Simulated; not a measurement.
# Co2O4, PBE: a self-consistent calculation at fixed positions

Program: an electronic-structure code (development build), plane waves with its own PAW datasets. The cell is a known structure type with other elements put in, at an estimated volume. It was generated, and needn't be a real material.

## Input

Lengths are in Å, energies in eV and positions fractional. Keys for the starting density, mixing and convergence are left out.

```yaml
crystal:
  lattice:
    - [4.51547458, 0.0, 0.0]
    - [0.0, 4.51547458, 0.0]
    - [0.0, 0.0, 2.96825478]
  atoms:
    - { symbol: Co, position: [0.0, 0.0, 0.0], spin: 5.0 }
    - { symbol: Co, position: [0.5, 0.5, 0.5], spin: -5.0 }
    - { symbol: O, position: [0.304, 0.304, 0.0] }
    - { symbol: O, position: [0.696, 0.696, 0.0] }
    - { symbol: O, position: [0.804, 0.196, 0.5] }
    - { symbol: O, position: [0.196, 0.804, 0.5] }
kpoints:
  mp_grid: { grid: [4, 4, 6], shift: [0.5, 0.5, 0.5] }
magnetization:
  spin_polarized: true
scf:
  occupations: { method: fermi_dirac }
  lower_state_search: "off"
hamiltonian:
  pseudopotentials: { kind: paw }
  xc: pbe
basis:
  ecutwfc: 420
```

## Result

- Free energy: -12517.1397 eV per cell, -2086.1900 eV per atom (its zero depends on the PAW datasets)
- Energy extrapolated to zero smearing: -12517.0842 eV per cell
- Valence electrons: 58
- k-points at the start of the run: 18
- Spin: collinear
- Total spin moment of the cell: about -2.6 μB

Electrons near each atom are the smooth valence density's integral over a sphere (radii in Å: Co 1.39, O 0.95). The spheres may overlap, only waves up to 11 Å⁻¹ are summed, and the values aren't ionic charges. The spin moments are the program's own, from other spheres that don't overlap.

| Atom | Electrons | Spin moment, μB |
|---|---|---|
| Co 1 | 17.37 | -0.84 |
| Co 2 | 17.37 | -0.84 |
| O 3 | 5.55 | -0.19 |
| O 4 | 5.55 | -0.19 |
| O 5 | 5.55 | -0.19 |
| O 6 | 5.55 | -0.19 |

Long-wave Fourier components of the smooth valence density, as the integral over the cell of the density times exp(-iG·r), in electrons:

| h k l | d, Å | Re | Im |
|---|---|---|---|
| 1 1 0 | 3.193 | 27.4 | 0.00 |
| 1 -1 0 | 3.193 | 27.4 | 0.00 |
| 0 1 1 | 2.480 | 17.2 | 0.00 |
| 0 1 -1 | 2.480 | 17.2 | 0.00 |
| 1 0 1 | 2.480 | 17.2 | 0.00 |
| 1 0 -1 | 2.480 | 17.2 | 0.00 |
| 0 2 0 | 2.258 | 10.3 | 0.00 |
| 2 0 0 | 2.258 | 10.3 | 0.00 |
| 1 1 1 | 2.174 | -11.7 | 0.00 |
| 1 1 -1 | 2.174 | -11.7 | 0.00 |
| 1 -1 1 | 2.174 | 11.7 | 0.00 |
| 1 -1 -1 | 2.174 | 11.7 | 0.00 |
| 1 2 0 | 2.019 | 7.15 | 0.00 |
| 1 -2 0 | 2.019 | -7.15 | 0.00 |

This state isn't known to be the ground state.
